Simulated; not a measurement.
# Cl8Rb2PdHg2, PBE +U: a self-consistent calculation at fixed positions

Program: an electronic-structure code (development build), plane waves with its own PAW datasets. The cell is a known structure type with other elements put in, then strained and with its atoms displaced. It was generated, and needn't be a real material.

## Input

Lengths are in Å, energies in eV and positions fractional. Keys for the starting density, mixing and convergence are left out.

```yaml
crystal:
  lattice:
    - [5.920144, 3.555793, -0.08144]
    - [5.842669, -3.425003, -0.095074]
    - [3.484403, 0.018503, -9.342743]
  atoms:
    - { symbol: Cl, position: [0.927941, 0.899753, 0.705465] }
    - { symbol: Cl, position: [0.104735, 0.100687, 0.303238] }
    - { symbol: Rb, position: [0.396997, 0.42449, 0.85344] }
    - { symbol: Rb, position: [0.594487, 0.588988, 0.165556] }
    - { symbol: Pd, position: [0.017143, 0.987338, 0.998199], spin: 1.0 }
    - { symbol: Cl, position: [0.401385, 0.315489, 0.48396] }
    - { symbol: Cl, position: [0.614955, 0.674249, 0.518516] }
    - { symbol: Hg, position: [0.141084, 0.148811, 0.567439] }
    - { symbol: Hg, position: [0.864035, 0.83488, 0.399838] }
    - { symbol: Cl, position: [0.897047, 0.372856, 0.861898] }
    - { symbol: Cl, position: [0.572503, 0.087481, 0.11405] }
    - { symbol: Cl, position: [0.105388, 0.637935, 0.156979] }
    - { symbol: Cl, position: [0.358813, 0.877192, 0.849681] }
kpoints:
  mp_grid: { grid: [3, 3, 2], shift: [0.0, 0.5, 0.0] }
magnetization:
  spin_polarized: true
scf:
  occupations: { method: fermi_dirac }
hamiltonian:
  pseudopotentials: { kind: paw }
  xc: pbe
  hubbard:
    sites: [{ species: Pd, l: d, u_eff: 3.58 }]
    projectors: all-electron-ortho-atomic
basis:
  ecutwfc: 420
```

## Result

- Free energy: -49781.3630 eV per cell, -3829.3356 eV per atom (its zero depends on the PAW datasets)
- Energy extrapolated to zero smearing: -49781.3629 eV per cell
- Valence electrons: 132
- k-points at the start of the run: 10
- Spin: collinear, with every site's spin moment under 0.01 μB

Electrons near each atom are the smooth valence density's integral over a sphere (radii in Å: Cl 1.28, Rb 1.40, Pd 1.40, Hg 1.40). The spheres may overlap, only waves up to 11 Å⁻¹ are summed, and the values aren't ionic charges.

| Atom | Electrons |
|---|---|
| Cl 1 | 6.11 |
| Cl 2 | 6.09 |
| Rb 3 | 7.47 |
| Rb 4 | 7.45 |
| Pd 5 | 17.23 |
| Cl 6 | 6.19 |
| Cl 7 | 6.22 |
| Hg 8 | 18.41 |
| Hg 9 | 18.42 |
| Cl 10 | 6.18 |
| Cl 11 | 6.15 |
| Cl 12 | 6.23 |
| Cl 13 | 6.25 |

Eigenvalues of the Hubbard occupation matrices (spin up; spin down):

- Pd 5 4d: 0.55 0.98 0.99 0.99 0.99; 0.55 0.98 0.99 0.99 0.99

Long-wave Fourier components of the smooth valence density, as its integral over the cell times exp(-iG·r), in electrons:

| h k l | d, Å | Re | Im |
|---|---|---|---|
| 0 0 1 | 9.289 | -6.60 | -2.88 |
| 1 0 0 | 5.947 | 27.7 | -4.98 |
| 0 1 0 | 5.828 | 28.5 | 3.79 |
| 1 1 1 | 5.715 | 40.0 | 7.06 |
| 1 0 1 | 5.517 | 8.60 | -1.48 |
| 1 1 0 | 5.479 | 9.83 | -2.04 |
| 0 1 1 | 5.443 | 10.0 | 1.51 |
| 0 0 2 | 4.645 | 23.4 | 4.58 |
| 1 0 -1 | 4.619 | -15.6 | -0.35 |
| 0 1 -1 | 4.550 | -16.1 | 2.29 |
| 1 1 2 | 4.424 | -10.6 | -2.17 |
| 1 1 -1 | 4.111 | 10.1 | -2.16 |
| 1 0 2 | 4.061 | 1.69 | 0.84 |
| 0 1 2 | 4.041 | 6.55 | -6.91 |

This state isn't known to be the ground state.
